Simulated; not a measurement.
# O2H2Ca, PBE: a self-consistent calculation at fixed positions

Program: an electronic-structure code (development build), plane waves with its own PAW datasets. The cell matches entry 1001769 of the Crystallography Open Database, at 1.040 times its volume per atom.

## Input

Lengths are in Å, energies in eV and positions fractional. Keys for the starting density, mixing and convergence are left out.

```yaml
crystal:
  lattice:
    - [3.635711, 0.0, 0.0]
    - [-1.817855, 3.148623, 0.0]
    - [0.0, 0.0, 4.974916]
  atoms:
    - { symbol: O, position: [0.3333, 0.6667, 0.7659] }
    - { symbol: O, position: [0.6667, 0.3333, 0.2341] }
    - { symbol: H, position: [0.3333, 0.6667, 0.5715] }
    - { symbol: H, position: [0.6667, 0.3333, 0.4285] }
    - { symbol: Ca, position: [0.0, 0.0, 0.0] }
kpoints:
  mp_grid: { grid: [6, 6, 4], shift: [0.0, 0.0, 0.0] }
magnetization:
  spin_polarized: false
scf:
  occupations: { method: fermi_dirac }
  lower_state_search: "off"
hamiltonian:
  pseudopotentials: { kind: paw }
  xc: pbe
basis:
  ecutwfc: 420
```

## Result

- Free energy: -2987.9581 eV per cell, -597.5916 eV per atom (its zero depends on the PAW datasets)
- Energy extrapolated to zero smearing: -2987.9581 eV per cell
- Valence electrons: 24
- k-points at the start of the run: 47
- Spin: not polarised

Electrons near each atom are the smooth valence density's integral over a sphere (radii in Å: O 0.95, H 0.66, Ca 1.40). The spheres may overlap, only waves up to 11 Å⁻¹ are summed, and the values aren't ionic charges.

| Atom | Electrons |
|---|---|
| O 1 | 5.84 |
| O 2 | 5.84 |
| H 3 | 1.06 |
| H 4 | 1.06 |
| Ca 5 | 8.53 |

Long-wave Fourier components of the smooth valence density, as its integral over the cell times exp(-iG·r), in electrons:

| h k l | d, Å | Re | Im |
|---|---|---|---|
| 0 0 1 | 4.975 | 7.51 | 0.00 |
| 1 0 0 | 3.149 | 0.62 | 0.00 |
| 0 1 0 | 3.149 | 0.62 | 0.00 |
| 1 -1 0 | 3.149 | 0.62 | 0.00 |
| 0 1 1 | 2.660 | -2.48 | 0.00 |
| 0 1 -1 | 2.660 | 12.7 | 0.00 |
| 1 0 1 | 2.660 | 12.7 | 0.00 |
| 1 0 -1 | 2.660 | -2.48 | 0.00 |
| 1 -1 1 | 2.660 | -2.48 | 0.00 |
| 1 -1 -1 | 2.660 | 12.7 | 0.00 |
| 0 0 2 | 2.487 | -2.60 | 0.00 |
| 0 1 2 | 1.952 | 5.63 | 0.00 |
| 0 1 -2 | 1.952 | 6.77 | 0.00 |
| 1 0 2 | 1.952 | 6.77 | 0.00 |

This state isn't known to be the ground state.
